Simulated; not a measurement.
# Zr2Cr4, r2SCAN: a self-consistent calculation at fixed positions

Program: an electronic-structure code (development build), plane waves with its own PAW datasets. The cell is strained, with displaced atoms. It was generated, and needn't be a real material.

## Input

Lengths are in Å, energies in eV and positions fractional. Keys for the starting density, mixing and convergence are left out.

```yaml
crystal:
  lattice:
    - [-0.059721, 3.547456, 3.604748]
    - [3.528355, -0.061795, 3.606822]
    - [3.437341, 3.458516, 0.02922]
  atoms:
    - { symbol: Zr, position: [0.011001, 0.992295, 0.964142] }
    - { symbol: Zr, position: [0.269913, 0.266789, 0.221797] }
    - { symbol: Cr, position: [0.616263, 0.610383, 0.635764] }
    - { symbol: Cr, position: [0.118458, 0.620186, 0.61944] }
    - { symbol: Cr, position: [0.652466, 0.617424, 0.116735] }
    - { symbol: Cr, position: [0.607129, 0.125098, 0.630708] }
kpoints:
  mp_grid: { grid: [4, 4, 5], shift: [0.0, 0.5, 0.0] }
magnetization:
  spin_polarized: false
scf:
  occupations: { method: gaussian, width: 0.1395 }
  lower_state_search: "off"
hamiltonian:
  pseudopotentials: { kind: paw }
  xc: r2scan
basis:
  ecutwfc: 500
```

## Result

- Free energy: -21919.3786 eV per cell, -3653.2298 eV per atom (its zero depends on the PAW datasets)
- Energy extrapolated to zero smearing: -21919.3585 eV per cell
- Valence electrons: 80
- k-points at the start of the run: 40
- Spin: not polarised

Electrons near each atom are the smooth valence density's integral over a sphere (radii in Å: Zr 1.40, Cr 1.40). The spheres may overlap, only waves up to 11 Å⁻¹ are summed, and the values aren't ionic charges.

| Atom | Electrons |
|---|---|
| Zr 1 | 10.19 |
| Zr 2 | 10.21 |
| Cr 3 | 13.85 |
| Cr 4 | 13.79 |
| Cr 5 | 13.83 |
| Cr 6 | 13.79 |

Long-wave Fourier components of the smooth valence density, as the integral over the cell of the density times exp(-iG·r), in electrons:

| h k l | d, Å | Re | Im |
|---|---|---|---|
| 0 1 0 | 4.154 | -9.96 | 6.81 |
| 1 0 0 | 4.151 | -8.28 | 7.48 |
| 1 1 1 | 4.056 | -7.21 | -6.32 |
| 0 0 1 | 4.012 | -5.58 | 10.6 |
| 1 1 0 | 3.591 | -1.52 | 1.60 |
| 1 0 1 | 3.531 | 1.06 | 0.65 |
| 0 1 1 | 3.510 | 0.03 | 1.35 |
| 1 -1 0 | 2.545 | 9.32 | -3.79 |
| 2 1 1 | 2.528 | 9.04 | -2.97 |
| 1 2 1 | 2.522 | 9.23 | -0.66 |
| 0 1 -1 | 2.508 | 8.93 | -1.07 |
| 1 0 -1 | 2.499 | 8.88 | 1.24 |
| 1 1 2 | 2.438 | 8.37 | 3.87 |
| 1 2 0 | 2.167 | 13.9 | 14.3 |

This state isn't known to be the ground state. Spin polarisation was switched off, and a magnetic state may lie much lower.
